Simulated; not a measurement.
# HfCo2Sn, PBE: a self-consistent calculation at fixed positions

Program: an electronic-structure code (development build), plane waves with its own PAW datasets. The cell is strained, with displaced atoms. It was generated, and needn't be a real material.

## Input

Lengths are in Å, energies in eV and positions fractional. Keys for the starting density, mixing and convergence are left out.

```yaml
crystal:
  lattice:
    - [0.000413, 3.151351, 3.151912]
    - [3.150629, 0.000234, 3.152091]
    - [3.150721, 3.151621, 0.000142]
  atoms:
    - { symbol: Hf, position: [0.014797, 0.972496, 0.050624] }
    - { symbol: Co, position: [0.203381, 0.256793, 0.310611] }
    - { symbol: Co, position: [0.694453, 0.736953, 0.754414] }
    - { symbol: Sn, position: [0.494087, 0.503643, 0.559189] }
kpoints:
  mp_grid: { grid: [5, 5, 5], shift: [0.0, 0.0, 0.0] }
magnetization:
  spin_polarized: false
scf:
  occupations: { method: fermi_dirac }
  lower_state_search: "off"
hamiltonian:
  pseudopotentials: { kind: paw }
  xc: pbe
basis:
  ecutwfc: 420
```

## Result

- Free energy: -31998.4574 eV per cell, -7999.6144 eV per atom (its zero depends on the PAW datasets)
- Energy extrapolated to zero smearing: -31998.3816 eV per cell
- Valence electrons: 74
- k-points at the start of the run: 63
- Spin: not polarised

Electrons near each atom are the smooth valence density's integral over a sphere (radii in Å: Hf 1.40, Co 1.39, Sn 1.40). The spheres may overlap, only waves up to 11 Å⁻¹ are summed, and the values aren't ionic charges.

| Atom | Electrons |
|---|---|
| Hf 1 | 24.18 |
| Co 2 | 16.81 |
| Co 3 | 16.96 |
| Sn 4 | 12.54 |

Long-wave Fourier components of the smooth valence density, as the integral over the cell of the density times exp(-iG·r), in electrons:

| h k l | d, Å | Re | Im |
|---|---|---|---|
| 1 1 1 | 3.639 | 17.3 | -0.30 |
| 0 0 1 | 3.639 | 4.88 | -1.66 |
| 0 1 0 | 3.639 | 7.96 | 3.54 |
| 1 0 0 | 3.638 | 9.17 | -2.42 |
| 1 1 0 | 3.152 | 2.05 | -7.14 |
| 1 0 1 | 3.151 | -0.74 | -13.0 |
| 0 1 1 | 3.151 | 0.82 | -1.25 |
| 0 1 -1 | 2.229 | 37.8 | 13.0 |
| 2 1 1 | 2.228 | 36.5 | 2.57 |
| 1 2 1 | 2.228 | 38.7 | 0.00 |
| 1 1 2 | 2.228 | 34.8 | -12.4 |
| 1 0 -1 | 2.228 | 36.6 | 15.8 |
| 1 -1 0 | 2.228 | 39.0 | 3.01 |
| 2 2 1 | 1.901 | 1.04 | -3.10 |

This state isn't known to be the ground state. Spin polarisation was switched off, and a magnetic state may lie much lower.
